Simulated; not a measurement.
# FeSc3C4, a composed functional: a self-consistent calculation at fixed positions

Program: an electronic-structure code (development build), plane waves with its own PAW datasets. The cell is strained, with displaced atoms. It was generated, and needn't be a real material.

## Input

Lengths are in Å, energies in eV and positions fractional. Keys for the starting density, mixing and convergence are left out.

```yaml
crystal:
  lattice:
    - [-0.014898, 4.509194, 0.00355]
    - [3.466189, -0.011454, 0.030811]
    - [1.670332, 2.24397, -6.234696]
  atoms:
    - { symbol: Fe, position: [0.007498, 0.492698, 0.006033] }
    - { symbol: Sc, position: [0.494166, 0.993081, 0.008748] }
    - { symbol: Sc, position: [0.865796, 0.802555, 0.364773] }
    - { symbol: Sc, position: [0.21355, 0.187162, 0.619828] }
    - { symbol: C, position: [0.473902, 0.604579, 0.757505] }
    - { symbol: C, position: [0.812757, 0.686091, 0.720987] }
    - { symbol: C, position: [0.555055, 0.362312, 0.235087] }
    - { symbol: C, position: [0.192603, 0.340772, 0.246714] }
kpoints:
  mp_grid: { grid: [4, 5, 3], shift: [0.5, 0.5, 0.0] }
magnetization:
  spin_polarized: false
scf:
  occupations: { method: cold, width: 0.0211 }
  lower_state_search: "off"
hamiltonian:
  pseudopotentials: { kind: paw }
  xc: { exchange: rpbe, correlation: pbe }
basis:
  ecutwfc: 420
```

## Result

- Free energy: -11916.6332 eV per cell, -1489.5792 eV per atom (its zero depends on the PAW datasets)
- Energy extrapolated to zero smearing: -11916.6331 eV per cell
- Valence electrons: 65
- k-points at the start of the run: 30
- Spin: not polarised

Electrons near each atom are the smooth valence density's integral over a sphere (radii in Å: Fe 1.40, Sc 1.40, C 1.06). The spheres may overlap, only waves up to 11 Å⁻¹ are summed, and the values aren't ionic charges.

| Atom | Electrons |
|---|---|
| Fe 1 | 15.98 |
| Sc 2 | 9.82 |
| Sc 3 | 9.82 |
| Sc 4 | 9.64 |
| C 5 | 3.97 |
| C 6 | 3.95 |
| C 7 | 3.83 |
| C 8 | 3.96 |

Long-wave Fourier components of the smooth valence density, as its integral over the cell times exp(-iG·r), in electrons:

| h k l | d, Å | Re | Im |
|---|---|---|---|
| 0 0 1 | 6.251 | 10.9 | -1.79 |
| 1 0 0 | 4.244 | 8.96 | -2.26 |
| 1 0 1 | 4.239 | 5.63 | -2.62 |
| 0 1 0 | 3.355 | -6.47 | -0.27 |
| 0 1 1 | 3.325 | -7.61 | -0.28 |
| 0 0 2 | 3.126 | 8.24 | -2.85 |
| 1 0 -1 | 3.063 | -3.99 | 2.59 |
| 1 0 2 | 3.058 | -2.73 | 0.40 |
| 1 -1 0 | 2.757 | -0.40 | -2.43 |
| 1 1 1 | 2.739 | -2.11 | -1.54 |
| 0 1 -1 | 2.688 | -8.92 | -0.65 |
| 0 1 2 | 2.642 | -10.5 | -0.74 |
| 1 -1 1 | 2.535 | -24.2 | 4.63 |
| 1 1 0 | 2.523 | -23.0 | 1.58 |

This state isn't known to be the ground state.
